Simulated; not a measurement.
# CoOs, a composed functional: a self-consistent calculation at fixed positions

Program: an electronic-structure code (development build), plane waves with its own PAW datasets. The cell is a known structure type with other elements put in, at an estimated volume. It was generated, and needn't be a real material.

## Input

Lengths are in Å, energies in eV and positions fractional. Keys for the starting density, mixing and convergence are left out.

```yaml
crystal:
  lattice:
    - [2.597093, 0.0, 0.0]
    - [0.0, 2.597093, 0.0]
    - [0.0, 0.0, 3.472742]
  atoms:
    - { symbol: Co, position: [0.5, 0.5, 0.5] }
    - { symbol: Os, position: [0.0, 0.0, 0.0] }
kpoints:
  mp_grid: { grid: [7, 7, 5], shift: [0.0, 0.0, 0.0] }
magnetization:
  spin_polarized: false
scf:
  occupations: { method: fermi_dirac, width: 0.0769 }
  lower_state_search: "off"
hamiltonian:
  pseudopotentials: { kind: paw }
  xc: { exchange: { rpbe: 0.84, b88: 0.16 }, correlation: pbe }
basis:
  ecutwfc: 420
```

## Result

- Free energy: -16532.7292 eV per cell, -8266.3646 eV per atom (its zero depends on the PAW datasets)
- Energy extrapolated to zero smearing: -16532.6999 eV per cell
- Valence electrons: 33
- k-points at the start of the run: 30
- Spin: not polarised

Electrons near each atom are the smooth valence density's integral over a sphere (radii in Å: Co 1.39, Os 1.40). The spheres may overlap, only waves up to 11 Å⁻¹ are summed, and the values aren't ionic charges.

| Atom | Electrons |
|---|---|
| Co 1 | 17.50 |
| Os 2 | 15.37 |

Long-wave Fourier components of the smooth valence density, as its integral over the cell times exp(-iG·r), in electrons:

| h k l | d, Å | Re | Im |
|---|---|---|---|
| 0 0 1 | 3.473 | -3.13 | 0.00 |
| 0 1 0 | 2.597 | -3.94 | 0.00 |
| 1 0 0 | 2.597 | -3.94 | 0.00 |
| 0 1 1 | 2.080 | 15.3 | 0.00 |
| 0 1 -1 | 2.080 | 15.3 | 0.00 |
| 1 0 1 | 2.080 | 15.3 | 0.00 |
| 1 0 -1 | 2.080 | 15.3 | 0.00 |
| 1 1 0 | 1.836 | 13.1 | 0.00 |
| 1 -1 0 | 1.836 | 13.1 | 0.00 |
| 0 0 2 | 1.736 | 12.1 | 0.00 |
| 1 1 1 | 1.623 | -4.56 | 0.00 |
| 1 1 -1 | 1.623 | -4.56 | 0.00 |
| 1 -1 1 | 1.623 | -4.56 | 0.00 |
| 1 -1 -1 | 1.623 | -4.56 | 0.00 |

This state isn't known to be the ground state.
